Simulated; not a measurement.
# CH3, r2SCAN0: a self-consistent calculation at fixed positions

Program: an electronic-structure code (development build), plane waves with its own PAW datasets. The system is an isolated atom, molecule or cluster in a periodic box.

## Input

Lengths are in Å, energies in eV and positions fractional. Keys for the starting density, mixing and convergence are left out.

```yaml
crystal:
  lattice:
    - [9.208931, 0.0, 0.0]
    - [0.0, 10.334108, 0.0]
    - [0.0, 0.0, 9.734409]
  atoms:
    - { symbol: C, position: [0.528322116, 0.522281015, 0.468858172], spin: 1.0 }
    - { symbol: H, position: [0.568988316, 0.572011531, 0.558566938], spin: 0.0 }
    - { symbol: H, position: [0.476395824, 0.41873797, 0.49074275], spin: 0.0 }
    - { symbol: H, position: [0.431011684, 0.58126203, 0.441433062], spin: 0.0 }
kpoints:
  mp_grid: { grid: [1, 1, 1], shift: [0, 0, 0] }
magnetization:
  spin_polarized: true
scf:
  occupations: { method: gaussian, width: 0.1185 }
hamiltonian:
  pseudopotentials: { kind: paw }
  xc: r2scan0
basis:
  ecutwfc: 500
```

## Result

- Free energy: -297.6418 eV per cell, -74.4105 eV per atom (its zero depends on the PAW datasets)
- Valence electrons: 7
- k-points at the start of the run: 1
- Spin: collinear
- Total spin moment of the cell: about 1.0 μB

Electrons near each atom are the smooth valence density's integral over a sphere (radii in Å: C 1.06, H 0.66). The spheres may overlap, only waves up to 11 Å⁻¹ are summed, and the values aren't ionic charges. The spin moments are the program's own, from other spheres that don't overlap.

| Atom | Electrons | Spin moment, μB |
|---|---|---|
| C 1 | 4.06 | 0.18 |
| H 2 | 0.88 | 0.00 |
| H 3 | 0.76 | 0.00 |
| H 4 | 0.85 | 0.00 |

Long-wave Fourier components of the smooth valence density, as its integral over the cell times exp(-iG·r), in electrons:

| h k l | d, Å | Re | Im |
|---|---|---|---|
| 0 1 0 | 10.334 | -6.34 | 0.94 |
| 0 0 1 | 9.734 | -6.45 | -0.84 |
| 1 0 0 | 9.209 | -6.38 | 0.58 |
| 0 1 1 | 7.086 | 5.95 | -0.06 |
| 0 1 -1 | 7.086 | 5.74 | -1.61 |
| 1 1 0 | 6.875 | 5.66 | -1.38 |
| 1 -1 0 | 6.875 | 5.91 | 0.26 |
| 1 0 1 | 6.690 | 5.76 | 0.24 |
| 1 0 -1 | 6.690 | 6.02 | -1.31 |
| 1 1 1 | 5.616 | -5.22 | 0.45 |
| 1 1 -1 | 5.616 | -5.24 | 2.04 |
| 1 -1 1 | 5.616 | -5.26 | -0.84 |
| 1 -1 -1 | 5.616 | -5.66 | 0.41 |
| 0 2 0 | 5.167 | 4.68 | -1.57 |

This state isn't known to be the ground state.
